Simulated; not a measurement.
# KS2Al, BLYP: a self-consistent calculation at fixed positions

Program: an electronic-structure code (development build), plane waves with its own PAW datasets. The cell is a known structure type with other elements put in, at an estimated volume. It was generated, and needn't be a real material.

## Input

Lengths are in Å, energies in eV and positions fractional. Keys for the starting density, mixing and convergence are left out.

```yaml
crystal:
  lattice:
    - [3.497103, 0.0, 0.0]
    - [-1.748551, 3.028586, 0.0]
    - [-1.748551, 1.009529, 8.1345]
  atoms:
    - { symbol: K, position: [0.5, 0.5, 0.5] }
    - { symbol: S, position: [0.264, 0.736, 0.792] }
    - { symbol: S, position: [0.736, 0.264, 0.208] }
    - { symbol: Al, position: [0.0, 0.0, 0.0] }
kpoints:
  mp_grid: { grid: [6, 6, 3], shift: [0.0, 0.0, 0.0] }
magnetization:
  spin_polarized: false
scf:
  occupations: { method: fermi_dirac }
  lower_state_search: "off"
hamiltonian:
  pseudopotentials: { kind: paw }
  xc: blyp
basis:
  ecutwfc: 420
```

## Result

- Free energy: -3900.8724 eV per cell, -975.2181 eV per atom (its zero depends on the PAW datasets)
- Energy extrapolated to zero smearing: -3900.8720 eV per cell
- Valence electrons: 24
- k-points at the start of the run: 34
- Spin: not polarised

Electrons near each atom are the smooth valence density's integral over a sphere (radii in Å: K 1.40, S 1.32, Al 1.40). The spheres may overlap, only waves up to 11 Å⁻¹ are summed, and the values aren't ionic charges.

| Atom | Electrons |
|---|---|
| K 1 | 7.89 |
| S 2 | 5.33 |
| S 3 | 5.33 |
| Al 4 | 1.76 |

Long-wave Fourier components of the smooth valence density, as the integral over the cell of the density times exp(-iG·r), in electrons:

| h k l | d, Å | Re | Im |
|---|---|---|---|
| 0 0 1 | 8.134 | -2.84 | 0.00 |
| 0 0 2 | 4.067 | 0.30 | 0.00 |
| 1 0 0 | 3.006 | -5.13 | 0.00 |
| 0 1 0 | 3.006 | -5.13 | 0.00 |
| 1 -1 -1 | 3.006 | -5.13 | 0.00 |
| 0 1 1 | 2.939 | 0.26 | 0.00 |
| 1 0 -1 | 2.939 | 0.26 | 0.00 |
| 1 -1 0 | 2.939 | 0.26 | 0.00 |
| 1 0 1 | 2.713 | 8.97 | 0.00 |
| 0 1 -1 | 2.713 | 8.97 | 0.00 |
| 1 -1 -2 | 2.713 | 8.97 | 0.00 |
| 0 0 3 | 2.712 | -7.52 | 0.00 |
| 1 0 -2 | 2.573 | -5.85 | 0.00 |
| 0 1 2 | 2.573 | -5.85 | 0.00 |

This state isn't known to be the ground state.
